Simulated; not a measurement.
# Sb2F6, r2SCAN: a self-consistent calculation at fixed positions

Program: an electronic-structure code (development build), plane waves with its own PAW datasets. The cell is strained, with displaced atoms. It was generated, and needn't be a real material.

## Input

Lengths are in Å, energies in eV and positions fractional. Keys for the starting density, mixing and convergence are left out.

```yaml
crystal:
  lattice:
    - [2.526516, 3.651473, -0.000757]
    - [2.454442, -3.603649, 0.015224]
    - [-0.021219, 0.015552, -7.384884]
  atoms:
    - { symbol: Sb, position: [0.286995, 0.815545, 0.728231] }
    - { symbol: Sb, position: [0.763877, 0.162434, 0.247265] }
    - { symbol: F, position: [0.645053, 0.721335, 0.714015] }
    - { symbol: F, position: [0.695948, 0.573029, 0.27674] }
    - { symbol: F, position: [0.085274, 0.466098, 0.964744] }
    - { symbol: F, position: [0.028786, 0.44863, 0.577329] }
    - { symbol: F, position: [0.487501, 0.103291, 0.031215] }
    - { symbol: F, position: [0.509897, 0.041819, 0.422301] }
kpoints:
  mp_grid: { grid: [4, 5, 3], shift: [0.5, 0.0, 0.0] }
magnetization:
  spin_polarized: false
scf:
  occupations: { method: cold, width: 0.0526 }
  lower_state_search: "off"
hamiltonian:
  pseudopotentials: { kind: paw }
  xc: r2scan
basis:
  ecutwfc: 500
```

## Result

- Free energy: -17856.6215 eV per cell, -2232.0777 eV per atom (its zero depends on the PAW datasets)
- Energy extrapolated to zero smearing: -17856.6215 eV per cell
- Valence electrons: 72
- k-points at the start of the run: 30
- Spin: not polarised

Electrons near each atom are the smooth valence density's integral over a sphere (radii in Å: Sb 1.40, F 0.96). The spheres may overlap, only waves up to 11 Å⁻¹ are summed, and the values aren't ionic charges.

| Atom | Electrons |
|---|---|
| Sb 1 | 13.38 |
| Sb 2 | 14.03 |
| F 3 | 6.84 |
| F 4 | 6.79 |
| F 5 | 6.67 |
| F 6 | 6.76 |
| F 7 | 6.74 |
| F 8 | 6.96 |

Long-wave Fourier components of the smooth valence density, as the integral over the cell of the density times exp(-iG·r), in electrons:

| h k l | d, Å | Re | Im |
|---|---|---|---|
| 0 0 1 | 7.385 | -2.79 | -0.07 |
| 1 0 0 | 4.144 | -8.03 | 6.53 |
| 0 1 0 | 4.069 | 2.08 | 0.69 |
| 0 0 2 | 3.692 | -13.0 | -3.43 |
| 1 -1 0 | 3.627 | -27.9 | 4.50 |
| 1 0 -1 | 3.617 | -20.9 | -6.30 |
| 1 0 1 | 3.610 | 22.4 | -0.39 |
| 0 1 -1 | 3.575 | 20.2 | -0.41 |
| 0 1 1 | 3.553 | -21.0 | -9.28 |
| 1 -1 1 | 3.261 | -2.17 | -1.52 |
| 1 -1 -1 | 3.250 | 2.85 | -0.33 |
| 1 0 -2 | 2.760 | 6.46 | -8.62 |
| 1 0 2 | 2.753 | 2.84 | -15.3 |
| 0 1 -2 | 2.744 | -5.41 | -14.8 |

This state isn't known to be the ground state.
